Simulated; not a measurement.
# Ru3Zr3Si3, PBE: a self-consistent calculation at fixed positions

Program: an electronic-structure code (development build), plane waves with its own PAW datasets. The cell is strained, with displaced atoms. It was generated, and needn't be a real material.

## Input

Lengths are in Å, energies in eV and positions fractional. Keys for the starting density, mixing and convergence are left out.

```yaml
crystal:
  lattice:
    - [3.213233, 5.584059, -0.010591]
    - [-3.430111, 5.709274, 0.012928]
    - [-0.01292, 0.000741, 3.629172]
  atoms:
    - { symbol: Ru, position: [0.248982, 0.755391, 0.003556] }
    - { symbol: Ru, position: [0.761031, 0.996129, 0.016712] }
    - { symbol: Ru, position: [0.990139, 0.25514, 0.990154] }
    - { symbol: Zr, position: [0.579693, 0.435026, 0.5009] }
    - { symbol: Zr, position: [0.413075, 0.000335, 0.4903] }
    - { symbol: Zr, position: [0.987954, 0.595566, 0.513889] }
    - { symbol: Si, position: [0.998246, 0.995057, 0.523453] }
    - { symbol: Si, position: [0.33319, 0.324858, 0.998072] }
    - { symbol: Si, position: [0.656918, 0.672716, 0.983596] }
kpoints:
  mp_grid: { grid: [3, 3, 5], shift: [0.0, 0.5, 0.0] }
magnetization:
  spin_polarized: false
scf:
  occupations: { method: fermi_dirac }
  lower_state_search: "off"
hamiltonian:
  pseudopotentials: { kind: paw }
  xc: pbe
basis:
  ecutwfc: 420
```

## Result

- Free energy: -32102.6882 eV per cell, -3566.9654 eV per atom (its zero depends on the PAW datasets)
- Energy extrapolated to zero smearing: -32102.6049 eV per cell
- Valence electrons: 96
- k-points at the start of the run: 23
- Spin: not polarised

Electrons near each atom are the smooth valence density's integral over a sphere (radii in Å: Ru 1.40, Zr 1.40, Si 1.40). The spheres may overlap, only waves up to 11 Å⁻¹ are summed, and the values aren't ionic charges.

| Atom | Electrons |
|---|---|
| Ru 1 | 15.51 |
| Ru 2 | 15.52 |
| Ru 3 | 15.43 |
| Zr 4 | 10.26 |
| Zr 5 | 10.26 |
| Zr 6 | 10.25 |
| Si 7 | 4.26 |
| Si 8 | 3.87 |
| Si 9 | 4.11 |

Long-wave Fourier components of the smooth valence density, as its integral over the cell times exp(-iG·r), in electrons:

| h k l | d, Å | Re | Im |
|---|---|---|---|
| 0 1 0 | 5.821 | 6.87 | 2.04 |
| 1 1 0 | 5.644 | 7.71 | -1.44 |
| 1 0 0 | 5.630 | 7.54 | 1.12 |
| 0 0 1 | 3.629 | 13.7 | -0.01 |
| 1 2 0 | 3.328 | -14.5 | 9.96 |
| 1 -1 0 | 3.320 | -12.9 | 7.80 |
| 2 1 0 | 3.221 | -13.7 | -7.04 |
| 0 1 1 | 3.088 | 12.6 | -2.63 |
| 0 1 -1 | 3.071 | 11.6 | 1.01 |
| 1 0 -1 | 3.059 | 12.2 | -1.21 |
| 1 1 1 | 3.053 | 13.9 | 0.02 |
| 1 1 -1 | 3.052 | 11.3 | 0.50 |
| 1 0 1 | 3.042 | 13.0 | 1.72 |
| 0 2 0 | 2.910 | 2.07 | 0.57 |

This state isn't known to be the ground state.
